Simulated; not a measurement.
# Ba3In2O6Tl3Tb, a composed functional: a self-consistent calculation at fixed positions

Program: an electronic-structure code (development build), plane waves with its own PAW datasets. The cell is a stack of two films. It was generated, and needn't be a real material.

## Input

Lengths are in Å, energies in eV and positions fractional. Keys for the starting density, mixing and convergence are left out.

```yaml
crystal:
  lattice:
    - [4.527516, 0.021974, -0.014004]
    - [0.021974, 4.511165, 0.022297]
    - [-0.048085, 0.07656, 15.494482]
  atoms:
    - { symbol: Ba, position: [0.985707, 0.686117, 0.316118] }
    - { symbol: Ba, position: [0.050051, 0.660236, 0.550865] }
    - { symbol: Ba, position: [0.029513, 0.694433, 0.078177] }
    - { symbol: In, position: [0.551024, 0.203573, 0.192148] }
    - { symbol: In, position: [0.518757, 0.148748, 0.446884] }
    - { symbol: O, position: [0.993993, 0.190747, 0.219719] }
    - { symbol: O, position: [0.524272, 0.632788, 0.214998] }
    - { symbol: O, position: [0.021798, 0.157804, 0.427116] }
    - { symbol: O, position: [0.511326, 0.683956, 0.425654] }
    - { symbol: O, position: [0.482373, 0.216249, 0.059586] }
    - { symbol: O, position: [0.53962, 0.160842, 0.569216] }
    - { symbol: Tl, position: [0.583379, 0.799115, 0.894168] }
    - { symbol: Tl, position: [0.134456, 0.313163, 0.902316] }
    - { symbol: Tl, position: [0.130491, 0.802726, 0.722445] }
    - { symbol: Tb, position: [0.574242, 0.333138, 0.725464] }
kpoints:
  mp_grid: { grid: [4, 4, 2], shift: [0.5, 0.0, 0.5] }
magnetization:
  spin_polarized: false
scf:
  occupations: { method: fermi_dirac }
  lower_state_search: standard
hamiltonian:
  pseudopotentials: { kind: paw }
  xc: { exchange: r2scan, correlation: pbe }
basis:
  ecutwfc: 500
```

## Result

- Free energy: -76853.2355 eV per cell, -5123.5490 eV per atom (its zero depends on the PAW datasets)
- Energy extrapolated to zero smearing: -76853.1212 eV per cell
- Valence electrons: 150
- k-points at the start of the run: 16
- Spin: not polarised

Electrons near each atom are the smooth valence density's integral over a sphere (radii in Å: Ba 1.40, In 1.40, O 0.95, Tl 1.40, Tb 1.40). The spheres may overlap, only waves up to 11 Å⁻¹ are summed, and the values aren't ionic charges.

| Atom | Electrons |
|---|---|
| Ba 1 | 7.42 |
| Ba 2 | 7.41 |
| Ba 3 | 7.32 |
| In 4 | 11.69 |
| In 5 | 11.68 |
| O 6 | 5.66 |
| O 7 | 5.69 |
| O 8 | 5.62 |
| O 9 | 5.64 |
| O 10 | 5.57 |
| O 11 | 5.69 |
| Tl 12 | 11.31 |
| Tl 13 | 11.29 |
| Tl 14 | 11.52 |
| Tb 15 | 16.73 |

Long-wave Fourier components of the smooth valence density, as its integral over the cell times exp(-iG·r), in electrons:

| h k l | d, Å | Re | Im |
|---|---|---|---|
| 0 0 1 | 15.494 | -4.80 | 2.97 |
| 0 0 2 | 7.747 | -10.4 | 3.18 |
| 0 0 3 | 5.165 | -14.1 | -8.23 |
| 1 0 0 | 4.527 | -20.8 | 0.42 |
| 0 1 0 | 4.511 | -0.69 | -15.1 |
| 1 0 -1 | 4.353 | -3.07 | 0.20 |
| 0 1 1 | 4.343 | -8.14 | -3.63 |
| 1 0 1 | 4.338 | 7.61 | -5.11 |
| 0 1 -1 | 4.319 | -2.15 | 5.77 |
| 1 0 -2 | 3.920 | -0.63 | -9.38 |
| 0 1 2 | 3.915 | 1.31 | 2.96 |
| 1 0 2 | 3.898 | 3.35 | -0.53 |
| 0 1 -2 | 3.881 | 15.4 | -1.20 |
| 0 0 4 | 3.873 | 9.55 | 33.7 |

This state isn't known to be the ground state.
